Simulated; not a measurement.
# Pd3Rh, PBE: a self-consistent calculation at fixed positions

Program: an electronic-structure code (development build), plane waves with its own PAW datasets. The cell is a known structure type with other elements put in, then strained and with its atoms displaced. It was generated, and needn't be a real material.

## Input

Lengths are in Å, energies in eV and positions fractional. Keys for the starting density, mixing and convergence are left out.

```yaml
crystal:
  lattice:
    - [3.853907, 0.079271, 0.032814]
    - [0.079271, 3.723259, 0.117188]
    - [0.032814, 0.117188, 3.858382]
  atoms:
    - { symbol: Pd, position: [0.980429, 0.530575, 0.487975] }
    - { symbol: Pd, position: [0.471913, 0.993321, 0.495732] }
    - { symbol: Pd, position: [0.524933, 0.488489, 0.984974] }
    - { symbol: Rh, position: [0.010652, 0.99316, 0.038535] }
kpoints:
  mp_grid: { grid: [5, 5, 5], shift: [0.5, 0.0, 0.0] }
magnetization:
  spin_polarized: false
scf:
  occupations: { method: fermi_dirac }
  lower_state_search: "off"
hamiltonian:
  pseudopotentials: { kind: paw }
  xc: pbe
basis:
  ecutwfc: 420
```

## Result

- Free energy: -27320.2912 eV per cell, -6830.0728 eV per atom (its zero depends on the PAW datasets)
- Energy extrapolated to zero smearing: -27320.1771 eV per cell
- Valence electrons: 71
- k-points at the start of the run: 63
- Spin: not polarised

Electrons near each atom are the smooth valence density's integral over a sphere (radii in Å: Pd 1.40, Rh 1.40). The spheres may overlap, only waves up to 11 Å⁻¹ are summed, and the values aren't ionic charges.

| Atom | Electrons |
|---|---|
| Pd 1 | 17.63 |
| Pd 2 | 17.58 |
| Pd 3 | 17.56 |
| Rh 4 | 16.44 |

Long-wave Fourier components of the smooth valence density, as its integral over the cell times exp(-iG·r), in electrons:

| h k l | d, Å | Re | Im |
|---|---|---|---|
| 0 0 1 | 3.852 | -1.37 | -3.15 |
| 1 0 0 | 3.851 | -0.76 | 0.56 |
| 0 1 0 | 3.716 | -0.73 | 2.69 |
| 0 1 1 | 2.760 | -1.02 | -5.77 |
| 1 0 1 | 2.744 | -1.37 | -2.28 |
| 1 1 0 | 2.731 | -0.67 | -2.71 |
| 1 0 -1 | 2.703 | -0.83 | 5.43 |
| 1 -1 0 | 2.621 | -0.62 | -7.97 |
| 0 1 -1 | 2.596 | -1.63 | -0.01 |
| 1 1 1 | 2.289 | 34.0 | 0.19 |
| 1 -1 -1 | 2.201 | 32.1 | 1.23 |
| 1 1 -1 | 2.171 | 31.8 | 0.53 |
| 1 -1 1 | 2.134 | 30.4 | 0.77 |
| 0 0 2 | 1.926 | 26.3 | -0.20 |

This state isn't known to be the ground state.
